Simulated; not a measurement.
# Ba2Ga2H2Sn2, a composed functional: a self-consistent calculation at fixed positions

Program: an electronic-structure code (development build), plane waves with its own PAW datasets. The cell is strained, with displaced atoms. It was generated, and needn't be a real material.

## Input

Lengths are in Å, energies in eV and positions fractional. Keys for the starting density, mixing and convergence are left out.

```yaml
crystal:
  lattice:
    - [6.848398, 3.955962, -0.007193]
    - [-2.279686, 3.95057, 0.000952]
    - [-0.004733, -0.001455, 5.304582]
  atoms:
    - { symbol: Ba, position: [0.996027, 0.004167, 6.3e-05] }
    - { symbol: Ba, position: [0.500915, 0.501368, 0.005371] }
    - { symbol: Ga, position: [0.336451, 0.005938, 0.544478] }
    - { symbol: Ga, position: [0.828624, 0.495834, 0.549847] }
    - { symbol: H, position: [0.32681, 0.995414, 0.876217] }
    - { symbol: H, position: [0.832059, 0.496912, 0.869308] }
    - { symbol: Sn, position: [0.164566, 0.502528, 0.438068] }
    - { symbol: Sn, position: [0.66155, 0.001726, 0.445817] }
kpoints:
  mp_grid: { grid: [3, 4, 4], shift: [0.0, 0.5, 0.5] }
magnetization:
  spin_polarized: false
scf:
  occupations: { method: fermi_dirac, width: 0.0995 }
  lower_state_search: "off"
hamiltonian:
  pseudopotentials: { kind: paw }
  xc:
    exchange: { pbe: { weight: 1.0, kappa: 0.985, mu: 0.1929 } }
    correlation: { pbe: { weight: 1.0, beta: 0.0697 } }
total_charge: 2
basis:
  ecutwfc: 420
```

## Result

- Free energy: -31450.3439 eV per cell, -3931.2930 eV per atom (its zero depends on the PAW datasets)
- Energy extrapolated to zero smearing: -31450.2450 eV per cell
- Valence electrons: 74
- k-points at the start of the run: 24
- Spin: not polarised

Electrons near each atom are the smooth valence density's integral over a sphere (radii in Å: Ba 1.40, Ga 1.40, H 0.66, Sn 1.40). The spheres may overlap, only waves up to 11 Å⁻¹ are summed, and the values aren't ionic charges.

| Atom | Electrons |
|---|---|
| Ba 1 | 7.25 |
| Ba 2 | 7.26 |
| Ga 3 | 11.93 |
| Ga 4 | 11.96 |
| H 5 | 0.63 |
| H 6 | 0.65 |
| Sn 7 | 12.18 |
| Sn 8 | 12.23 |

Long-wave Fourier components of the smooth valence density, as its integral over the cell times exp(-iG·r), in electrons:

| h k l | d, Å | Re | Im |
|---|---|---|---|
| 1 0 0 | 7.909 | -0.71 | 0.41 |
| 0 0 1 | 5.305 | -28.4 | -0.53 |
| 0 1 0 | 4.561 | 0.01 | -0.73 |
| 1 0 -1 | 4.409 | 1.59 | -0.16 |
| 1 0 1 | 4.402 | -0.09 | -0.01 |
| 2 0 0 | 3.954 | -10.4 | 1.67 |
| 1 1 0 | 3.952 | -11.0 | -2.26 |
| 1 -1 0 | 3.950 | -11.3 | -2.28 |
| 0 1 1 | 3.459 | -0.02 | 0.70 |
| 0 1 -1 | 3.458 | -0.43 | 0.27 |
| 2 0 -1 | 3.173 | 34.4 | 0.43 |
| 1 -1 -1 | 3.170 | 13.3 | 1.47 |
| 1 1 -1 | 3.170 | 13.1 | 0.97 |
| 1 1 1 | 3.168 | 35.0 | 0.53 |

This state isn't known to be the ground state.
